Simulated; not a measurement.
# Na4Br4, PBE: a self-consistent calculation at fixed positions

Program: an electronic-structure code (development build), plane waves with its own PAW datasets. The cell is a crystal's, with a point defect. It was generated, and needn't be a real material.

## Input

Lengths are in Å, energies in eV and positions fractional. Keys for the starting density, mixing and convergence are left out.

```yaml
crystal:
  lattice:
    - [-5.95906, 2.996554, 2.970922]
    - [3.027384, -3.078167, 6.119165]
    - [3.007265, 3.054031, -0.002008]
  atoms:
    - { symbol: Na, position: [0.998047, 0.018866, 0.993302] }
    - { symbol: Br, position: [0.994792, 0.4809, 0.463498] }
    - { symbol: Na, position: [0.516941, 0.766388, 0.308963] }
    - { symbol: Na, position: [0.477113, 0.221738, 0.767979] }
    - { symbol: Na, position: [0.248768, 0.374019, 0.141642] }
    - { symbol: Br, position: [0.226005, 0.855826, 0.584013] }
    - { symbol: Br, position: [0.754475, 0.12261, 0.408965] }
    - { symbol: Br, position: [0.757461, 0.623686, 0.881112] }
kpoints:
  mp_grid: { grid: [3, 3, 5], shift: [0.5, 0.0, 0.0] }
magnetization:
  spin_polarized: false
scf:
  occupations: { method: fermi_dirac }
  lower_state_search: "off"
hamiltonian:
  pseudopotentials: { kind: paw }
  xc: pbe
basis:
  ecutwfc: 420
```

## Result

- Free energy: -17085.4970 eV per cell, -2135.6871 eV per atom (its zero depends on the PAW datasets)
- Energy extrapolated to zero smearing: -17085.4864 eV per cell
- Valence electrons: 64
- k-points at the start of the run: 23
- Spin: not polarised

Electrons near each atom are the smooth valence density's integral over a sphere (radii in Å: Na 1.40, Br 1.40). The spheres may overlap, only waves up to 11 Å⁻¹ are summed, and the values aren't ionic charges.

| Atom | Electrons |
|---|---|
| Na 1 | 8.21 |
| Br 2 | 6.07 |
| Na 3 | 8.23 |
| Na 4 | 8.20 |
| Na 5 | 8.22 |
| Br 6 | 6.06 |
| Br 7 | 6.12 |
| Br 8 | 6.06 |

Long-wave Fourier components of the smooth valence density, as its integral over the cell times exp(-iG·r), in electrons:

| h k l | d, Å | Re | Im |
|---|---|---|---|
| 0 1 0 | 7.372 | 2.48 | -2.52 |
| 1 0 0 | 6.900 | -0.59 | -1.97 |
| 1 -1 0 | 5.548 | 3.73 | 3.17 |
| 1 1 0 | 4.646 | -2.68 | 1.05 |
| 0 0 1 | 4.107 | 1.35 | -2.96 |
| 1 0 -1 | 4.079 | 6.66 | -0.87 |
| 0 2 0 | 3.686 | -3.55 | 1.41 |
| 0 1 -1 | 3.682 | -3.66 | -8.53 |
| 1 -1 -1 | 3.639 | -2.30 | -0.73 |
| 1 -2 0 | 3.518 | 6.08 | 0.67 |
| 1 1 -1 | 3.503 | 5.95 | 1.14 |
| 0 1 1 | 3.500 | 5.94 | -1.87 |
| 2 0 0 | 3.450 | 6.40 | -0.09 |
| 2 -1 0 | 3.360 | 3.99 | -1.49 |

This state isn't known to be the ground state.
